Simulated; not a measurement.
# RePd2Cl6, PBE: a self-consistent calculation at fixed positions

Program: an electronic-structure code (development build), plane waves with its own PAW datasets. The cell is disordered. It was generated, and needn't be a real material.

## Input

Lengths are in Å, energies in eV and positions fractional. Keys for the starting density, mixing and convergence are left out.

```yaml
crystal:
  lattice:
    - [5.802558, -0.395947, 0.299744]
    - [-1.480624, 6.001299, 0.438685]
    - [-0.151044, -0.446657, 6.079959]
  atoms:
    - { symbol: Re, position: [0.461344, 0.127958, 0.079893] }
    - { symbol: Pd, position: [0.666802, 0.511359, 0.690967] }
    - { symbol: Pd, position: [0.602179, 0.995337, 0.597513] }
    - { symbol: Cl, position: [0.378668, 0.627707, 0.04114] }
    - { symbol: Cl, position: [0.141374, 0.323805, 0.743275] }
    - { symbol: Cl, position: [0.147729, 0.687952, 0.503337] }
    - { symbol: Cl, position: [0.943796, 0.410955, 0.195593] }
    - { symbol: Cl, position: [0.839712, 0.879861, 0.015888] }
    - { symbol: Cl, position: [0.056607, 0.068777, 0.386994] }
kpoints:
  mp_grid: { grid: [3, 3, 3], shift: [0.5, 0.5, 0.0] }
magnetization:
  spin_polarized: false
scf:
  occupations: { method: fermi_dirac }
  lower_state_search: "off"
hamiltonian:
  pseudopotentials: { kind: paw }
  xc: pbe
basis:
  ecutwfc: 420
```

## Result

- Free energy: -31280.6462 eV per cell, -3475.6274 eV per atom (its zero depends on the PAW datasets)
- Energy extrapolated to zero smearing: -31280.3782 eV per cell
- Valence electrons: 93
- k-points at the start of the run: 14
- Spin: not polarised

Electrons near each atom are the smooth valence density's integral over a sphere (radii in Å: Re 1.40, Pd 1.40, Cl 1.28). The spheres may overlap, only waves up to 11 Å⁻¹ are summed, and the values aren't ionic charges.

| Atom | Electrons |
|---|---|
| Re 1 | 12.79 |
| Pd 2 | 16.79 |
| Pd 3 | 16.81 |
| Cl 4 | 6.05 |
| Cl 5 | 6.02 |
| Cl 6 | 6.05 |
| Cl 7 | 6.04 |
| Cl 8 | 6.03 |
| Cl 9 | 6.04 |

Long-wave Fourier components of the smooth valence density, as its integral over the cell times exp(-iG·r), in electrons:

| h k l | d, Å | Re | Im |
|---|---|---|---|
| 0 0 1 | 6.094 | -4.87 | 12.6 |
| 0 1 0 | 5.910 | 4.36 | -4.52 |
| 1 0 0 | 5.552 | -15.5 | 11.9 |
| 1 -1 0 | 4.836 | -6.81 | -1.39 |
| 0 1 1 | 4.277 | -5.69 | -13.6 |
| 0 1 -1 | 4.210 | 0.53 | 4.89 |
| 1 0 1 | 4.177 | -16.4 | -18.4 |
| 1 0 -1 | 4.035 | 10.7 | 4.78 |
| 1 -1 1 | 3.821 | 5.15 | 2.08 |
| 1 -1 -1 | 3.757 | 5.48 | -9.67 |
| 1 1 0 | 3.549 | -11.0 | 1.17 |
| 1 1 1 | 3.110 | 3.15 | 2.20 |
| 0 0 2 | 3.047 | 3.85 | -27.4 |
| 1 1 -1 | 3.025 | -6.33 | 4.50 |

This state isn't known to be the ground state.
